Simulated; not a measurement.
# In4P6Cl2, r2SCAN: a self-consistent calculation at fixed positions

Program: an electronic-structure code (development build), plane waves with its own PAW datasets. The cell is a known structure type with other elements put in, at an estimated volume. It was generated, and needn't be a real material.

## Input

Lengths are in Å, energies in eV and positions fractional. Keys for the starting density, mixing and convergence are left out.

```yaml
crystal:
  lattice:
    - [3.999421, 4.508821, 0.0]
    - [3.999421, -4.508821, 0.0]
    - [1.42078, 0.0, -7.447986]
  atoms:
    - { symbol: In, position: [0.149, 0.851, 0.0] }
    - { symbol: In, position: [0.851, 0.149, 0.5] }
    - { symbol: In, position: [0.638, 0.35, 0.92] }
    - { symbol: In, position: [0.35, 0.638, 0.42] }
    - { symbol: P, position: [0.162, 0.07, 0.682] }
    - { symbol: P, position: [0.07, 0.162, 0.182] }
    - { symbol: P, position: [0.038, 0.446, 0.962] }
    - { symbol: P, position: [0.446, 0.038, 0.462] }
    - { symbol: P, position: [0.411, 0.321, 0.24] }
    - { symbol: P, position: [0.321, 0.411, 0.74] }
    - { symbol: Cl, position: [0.598, 0.908, 0.004] }
    - { symbol: Cl, position: [0.908, 0.598, 0.504] }
kpoints:
  mp_grid: { grid: [3, 3, 3], shift: [0.5, 0.5, 0.5] }
magnetization:
  spin_polarized: false
scf:
  occupations: { method: fermi_dirac }
  lower_state_search: "off"
hamiltonian:
  pseudopotentials: { kind: paw }
  xc: r2scan
basis:
  ecutwfc: 500
```

## Result

- Free energy: -29170.9453 eV per cell, -2430.9121 eV per atom (its zero depends on the PAW datasets)
- Energy extrapolated to zero smearing: -29170.8321 eV per cell
- Valence electrons: 96
- k-points at the start of the run: 10
- Spin: not polarised

Electrons near each atom are the smooth valence density's integral over a sphere (radii in Å: In 1.40, P 1.39, Cl 1.28). The spheres may overlap, only waves up to 11 Å⁻¹ are summed, and the values aren't ionic charges.

| Atom | Electrons |
|---|---|
| In 1 | 11.54 |
| In 2 | 11.54 |
| In 3 | 11.54 |
| In 4 | 11.54 |
| P 5 | 4.68 |
| P 6 | 4.68 |
| P 7 | 4.71 |
| P 8 | 4.71 |
| P 9 | 4.67 |
| P 10 | 4.67 |
| Cl 11 | 6.22 |
| Cl 12 | 6.22 |

Long-wave Fourier components of the smooth valence density, as its integral over the cell times exp(-iG·r), in electrons:

| h k l | d, Å | Re | Im |
|---|---|---|---|
| 0 1 0 | 5.924 | 0.28 | -6.40 |
| 1 0 0 | 5.924 | 0.28 | -6.40 |
| 0 1 1 | 4.993 | 8.05 | -0.48 |
| 1 0 1 | 4.993 | -8.05 | 0.48 |
| 1 -1 0 | 4.509 | -9.00 | 0.00 |
| 0 1 -1 | 4.347 | -2.30 | 2.75 |
| 1 0 -1 | 4.347 | 2.30 | -2.75 |
| 1 1 0 | 3.929 | 21.8 | 1.20 |
| 1 -1 1 | 3.857 | 7.80 | -20.3 |
| 1 -1 -1 | 3.857 | -7.80 | -20.3 |
| 0 0 2 | 3.724 | 32.2 | 12.3 |
| 0 1 2 | 3.375 | 3.82 | -2.42 |
| 1 0 2 | 3.375 | 3.82 | -2.42 |
| 1 1 2 | 2.998 | 10.3 | 10.5 |

This state isn't known to be the ground state.
